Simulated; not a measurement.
# Se4Ga2Cd, PBE: a self-consistent calculation at fixed positions

Program: an electronic-structure code (development build), plane waves with its own PAW datasets. The cell is a slab in vacuum. It was generated, and needn't be a real material.

## Input

Lengths are in Å, energies in eV and positions fractional. Keys for the starting density, mixing and convergence are left out.

```yaml
crystal:
  lattice:
    - [6.615018, 0.0, 0.0]
    - [2.422232, 5.137223, 0.0]
    - [0.0, 0.0, 18.06224462]
  atoms:
    - { symbol: Se, position: [0.043106, 0.212247, 0.53361398] }
    - { symbol: Se, position: [0.423421, 0.562506, 0.47422223] }
    - { symbol: Se, position: [0.780847, 0.858434, 0.40450731] }
    - { symbol: Se, position: [0.660887, 0.876078, 0.59549269] }
    - { symbol: Ga, position: [0.68341, 0.673958, 0.50363855] }
    - { symbol: Ga, position: [0.346158, 0.315265, 0.58386325] }
    - { symbol: Cd, position: [0.110622, 0.930905, 0.44025631] }
kpoints:
  mp_grid: { grid: [3, 4, 1], shift: [0.5, 0.5, 0.0] }
magnetization:
  spin_polarized: false
scf:
  occupations: { method: fermi_dirac }
hamiltonian:
  pseudopotentials: { kind: paw }
  xc: pbe
basis:
  ecutwfc: 420
efield:
  axis: 3
  dipole_correction: true
```

## Result

- Free energy: -37695.0787 eV per cell, -5385.0112 eV per atom (its zero depends on the PAW datasets)
- Energy extrapolated to zero smearing: -37695.0163 eV per cell
- Valence electrons: 110
- k-points at the start of the run: 6
- Spin: not polarised

Electrons near each atom are the smooth valence density's integral over a sphere (radii in Å: Se 1.40, Ga 1.40, Cd 1.40). The spheres may overlap, only waves up to 11 Å⁻¹ are summed, and the values aren't ionic charges.

| Atom | Electrons |
|---|---|
| Se 1 | 15.18 |
| Se 2 | 15.36 |
| Se 3 | 15.06 |
| Se 4 | 15.37 |
| Ga 5 | 12.98 |
| Ga 6 | 11.80 |
| Cd 7 | 19.13 |

Long-wave Fourier components of the smooth valence density, as its integral over the cell times exp(-iG·r), in electrons:

| h k l | d, Å | Re | Im |
|---|---|---|---|
| 0 0 1 | 18.062 | -99.4 | 0.26 |
| 0 0 2 | 9.031 | 71.5 | 0.27 |
| 0 0 3 | 6.021 | -36.8 | -1.89 |
| 1 0 0 | 5.983 | -1.36 | 5.73 |
| 1 0 1 | 5.680 | 1.89 | -12.4 |
| 1 0 -1 | 5.680 | -0.49 | 5.90 |
| 0 1 0 | 5.137 | 15.1 | 19.3 |
| 1 1 0 | 5.125 | -5.48 | -2.38 |
| 1 0 2 | 4.988 | -0.45 | 11.8 |
| 1 0 -2 | 4.988 | 2.05 | -17.1 |
| 0 1 1 | 4.941 | 0.25 | -21.0 |
| 0 1 -1 | 4.941 | -22.9 | -12.2 |
| 1 1 1 | 4.930 | 3.36 | -8.39 |
| 1 1 -1 | 4.930 | 0.74 | 19.2 |

This state isn't known to be the ground state.
